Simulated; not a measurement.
# F12Rb3K2Cr2, a composed functional: a self-consistent calculation at fixed positions

Program: an electronic-structure code (development build), plane waves with its own PAW datasets. The cell is a crystal's, with a point defect. It was generated, and needn't be a real material.

## Input

Lengths are in Å, energies in eV and positions fractional. Keys for the starting density, mixing and convergence are left out.

```yaml
crystal:
  lattice:
    - [-4.498403, 0.071585, 4.248457]
    - [4.498535, 0.025648, 4.248589]
    - [-0.045937, 8.220668, 0.097233]
  atoms:
    - { symbol: F, position: [0.280929, 0.722391, 0.502406] }
    - { symbol: F, position: [0.779191, 0.217814, 0.007306] }
    - { symbol: F, position: [0.992215, 0.989891, 0.212435] }
    - { symbol: F, position: [0.495443, 0.500261, 0.721566] }
    - { symbol: F, position: [0.224532, 0.788337, 0.999514] }
    - { symbol: F, position: [0.723793, 0.28421, 0.499398] }
    - { symbol: F, position: [0.010525, 0.004546, 0.77454] }
    - { symbol: F, position: [0.497222, 0.512245, 0.276511] }
    - { symbol: F, position: [0.219347, 0.228805, 0.999364] }
    - { symbol: F, position: [0.711152, 0.710174, 0.508386] }
    - { symbol: F, position: [0.269658, 0.278872, 0.505159] }
    - { symbol: F, position: [0.777893, 0.779108, 0.993055] }
    - { symbol: Rb, position: [0.014268, 0.509773, 0.243445] }
    - { symbol: Rb, position: [0.004922, 0.498799, 0.752237] }
    - { symbol: Rb, position: [0.486509, 0.983761, 0.242688] }
    - { symbol: K, position: [0.015778, 0.003861, 0.494834] }
    - { symbol: K, position: [0.501034, 0.50405, 0.004024] }
    - { symbol: Cr, position: [0.996302, 0.000285, 0.000225] }
    - { symbol: Cr, position: [0.493, 0.501684, 0.50214] }
kpoints:
  mp_grid: { grid: [3, 3, 3], shift: [0.5, 0.5, 0.0] }
magnetization:
  spin_polarized: false
scf:
  occupations: { method: gaussian, width: 0.1769 }
  lower_state_search: "off"
hamiltonian:
  pseudopotentials: { kind: paw }
  xc: { exchange: { rpw86: 0.15, rpbe: 0.85 }, correlation: pbe }
basis:
  ecutwfc: 420
```

## Result

- Free energy: -29442.6813 eV per cell, -1549.6148 eV per atom (its zero depends on the PAW datasets)
- Energy extrapolated to zero smearing: -29442.4015 eV per cell
- Valence electrons: 157
- k-points at the start of the run: 14
- Spin: not polarised

Electrons near each atom are the smooth valence density's integral over a sphere (radii in Å: F 0.96, Rb 1.40, K 1.40, Cr 1.40). The spheres may overlap, only waves up to 11 Å⁻¹ are summed, and the values aren't ionic charges.

| Atom | Electrons |
|---|---|
| F 1 | 6.72 |
| F 2 | 6.71 |
| F 3 | 6.79 |
| F 4 | 6.74 |
| F 5 | 6.71 |
| F 6 | 6.69 |
| F 7 | 6.73 |
| F 8 | 6.76 |
| F 9 | 6.73 |
| F 10 | 6.74 |
| F 11 | 6.74 |
| F 12 | 6.74 |
| Rb 13 | 7.47 |
| Rb 14 | 7.47 |
| Rb 15 | 7.47 |
| K 16 | 8.04 |
| K 17 | 8.05 |
| Cr 18 | 14.74 |
| Cr 19 | 14.68 |

Long-wave Fourier components of the smooth valence density, as its integral over the cell times exp(-iG·r), in electrons:

| h k l | d, Å | Re | Im |
|---|---|---|---|
| 0 0 1 | 8.219 | 1.10 | -7.18 |
| 0 1 0 | 6.177 | -7.52 | 1.80 |
| 1 0 0 | 6.176 | 6.91 | -2.96 |
| 1 0 1 | 4.996 | 23.1 | 7.82 |
| 0 1 1 | 4.961 | 25.3 | -6.39 |
| 0 1 -1 | 4.915 | 22.6 | 6.74 |
| 1 0 -1 | 4.881 | 23.2 | -4.58 |
| 1 -1 0 | 4.498 | 44.5 | 2.09 |
| 1 1 0 | 4.248 | 44.2 | -2.31 |
| 0 0 2 | 4.109 | 43.8 | -3.28 |
| 1 -1 1 | 3.964 | 0.49 | 6.56 |
| 1 -1 -1 | 3.928 | -0.73 | -6.17 |
| 1 1 1 | 3.810 | -0.20 | 5.92 |
| 1 1 -1 | 3.738 | -0.94 | -2.22 |

This state isn't known to be the ground state.
